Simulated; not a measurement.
# Th2TeN2, BLYP: a self-consistent calculation at fixed positions

Program: an electronic-structure code (development build), plane waves with its own PAW datasets. The cell is strained, with displaced atoms. It was generated, and needn't be a real material.

## Input

Lengths are in Å, energies in eV and positions fractional. Keys for the starting density, mixing and convergence are left out.

```yaml
crystal:
  lattice:
    - [0.014515, 4.086891, 0.028016]
    - [4.168357, 0.014515, -0.01628]
    - [2.117312, 2.006174, -6.741764]
  atoms:
    - { symbol: Th, position: [0.31258, 0.335594, 0.313653] }
    - { symbol: Th, position: [0.663107, 0.6748, 0.680804] }
    - { symbol: Te, position: [0.980923, 0.974766, 0.995775] }
    - { symbol: "N", position: [0.263229, 0.715067, 0.502241] }
    - { symbol: "N", position: [0.732278, 0.227252, 0.502971] }
kpoints:
  mp_grid: { grid: [5, 5, 3], shift: [0.0, 0.0, 0.5] }
magnetization:
  spin_polarized: false
scf:
  occupations: { method: fermi_dirac }
  lower_state_search: "off"
hamiltonian:
  pseudopotentials: { kind: paw }
  xc: blyp
basis:
  ecutwfc: 420
```

## Result

- Free energy: -34307.9053 eV per cell, -6861.5811 eV per atom (its zero depends on the PAW datasets)
- Energy extrapolated to zero smearing: -34307.9053 eV per cell
- Valence electrons: 50
- k-points at the start of the run: 38
- Spin: not polarised

Electrons near each atom are the smooth valence density's integral over a sphere (radii in Å: Th 1.40, Te 1.40, N 1.02). The spheres may overlap, only waves up to 11 Å⁻¹ are summed, and the values aren't ionic charges.

| Atom | Electrons |
|---|---|
| Th 1 | 8.59 |
| Th 2 | 8.66 |
| Te 3 | 14.24 |
| N 4 | 4.94 |
| N 5 | 4.96 |

Long-wave Fourier components of the smooth valence density, as its integral over the cell times exp(-iG·r), in electrons:

| h k l | d, Å | Re | Im |
|---|---|---|---|
| 0 0 1 | 6.747 | -2.93 | 0.42 |
| 0 1 1 | 3.991 | 4.56 | 2.33 |
| 0 1 0 | 3.974 | 5.43 | 2.01 |
| 1 0 0 | 3.926 | 5.37 | 0.99 |
| 1 0 1 | 3.897 | 4.84 | 0.98 |
| 0 0 2 | 3.373 | 11.8 | 0.07 |
| 0 1 2 | 3.069 | 17.1 | 1.99 |
| 0 1 -1 | 3.046 | 17.7 | 0.92 |
| 1 0 -1 | 3.045 | 18.2 | 1.40 |
| 1 0 2 | 3.005 | 16.2 | 2.47 |
| 1 1 1 | 2.929 | 9.15 | 1.95 |
| 1 -1 0 | 2.908 | 9.55 | 1.62 |
| 1 1 0 | 2.691 | 11.0 | 3.42 |
| 1 -1 -1 | 2.685 | 12.1 | -1.79 |

This state isn't known to be the ground state.
